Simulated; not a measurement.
# K2TeB2, r2SCAN0: a self-consistent calculation at fixed positions

Program: an electronic-structure code (development build), plane waves with its own PAW datasets. The cell is a known structure type with other elements put in, then strained and with its atoms displaced. It was generated, and needn't be a real material.

## Input

Lengths are in Å, energies in eV and positions fractional. Keys for the starting density, mixing and convergence are left out.

```yaml
crystal:
  lattice:
    - [-3.257519, 3.219083, 3.270993]
    - [3.233466, -3.191515, 3.219384]
    - [3.262877, 3.196873, -3.243432]
  atoms:
    - { symbol: K, position: [0.743279, 0.27158, 0.492378] }
    - { symbol: K, position: [0.277895, 0.775998, 0.512843] }
    - { symbol: Te, position: [0.500244, 0.496757, 0.99923] }
    - { symbol: B, position: [0.921145, 0.909974, 0.991692] }
    - { symbol: B, position: [0.124532, 0.119996, 0.005909] }
kpoints:
  mp_grid: { grid: [2, 2, 2], shift: [0, 0, 0] }
magnetization:
  spin_polarized: false
scf:
  occupations: { method: cold, width: 0.0345 }
hamiltonian:
  pseudopotentials: { kind: paw }
  xc: r2scan0
basis:
  ecutwfc: 500
```

## Result

The hybrid ran on the mesh above. Its free energy and density were then corrected to a 4×4×4 mesh, by adding the change that an r2SCAN run showed between the two meshes.

- Free energy: -10388.6763 eV per cell, -2077.7353 eV per atom (its zero depends on the PAW datasets)
- Valence electrons: 40
- k-points at the start of the run: 8
- Spin: not polarised

Electrons near each atom are the smooth valence density's integral over a sphere (radii in Å: K 1.40, Te 1.40, B 1.15). The spheres may overlap, only waves up to 11 Å⁻¹ are summed, and the values aren't ionic charges.

| Atom | Electrons |
|---|---|
| K 1 | 7.83 |
| K 2 | 7.83 |
| Te 3 | 14.07 |
| B 4 | 2.96 |
| B 5 | 3.04 |

Long-wave Fourier components of the smooth valence density, as its integral over the cell times exp(-iG·r), in electrons:

| h k l | d, Å | Re | Im |
|---|---|---|---|
| 1 0 -1 | 4.609 | -8.17 | -0.53 |
| 1 0 0 | 4.582 | -10.3 | -0.41 |
| 0 1 0 | 4.574 | -8.71 | -0.62 |
| 0 0 1 | 4.569 | 3.52 | 0.32 |
| 1 -1 0 | 4.561 | 3.59 | -1.59 |
| 0 1 -1 | 4.543 | -8.08 | -0.66 |
| 1 -1 -1 | 3.248 | 23.5 | 0.62 |
| 1 1 -1 | 3.245 | 0.95 | 1.92 |
| 1 -1 1 | 3.208 | 23.2 | 0.41 |
| 2 0 -1 | 2.658 | 18.2 | -1.42 |
| 2 -1 -1 | 2.655 | -7.76 | -0.19 |
| 1 0 -2 | 2.650 | -6.27 | -0.23 |
| 1 1 0 | 2.647 | 17.9 | -1.98 |
| 0 1 1 | 2.645 | -7.33 | -0.26 |

This state isn't known to be the ground state.
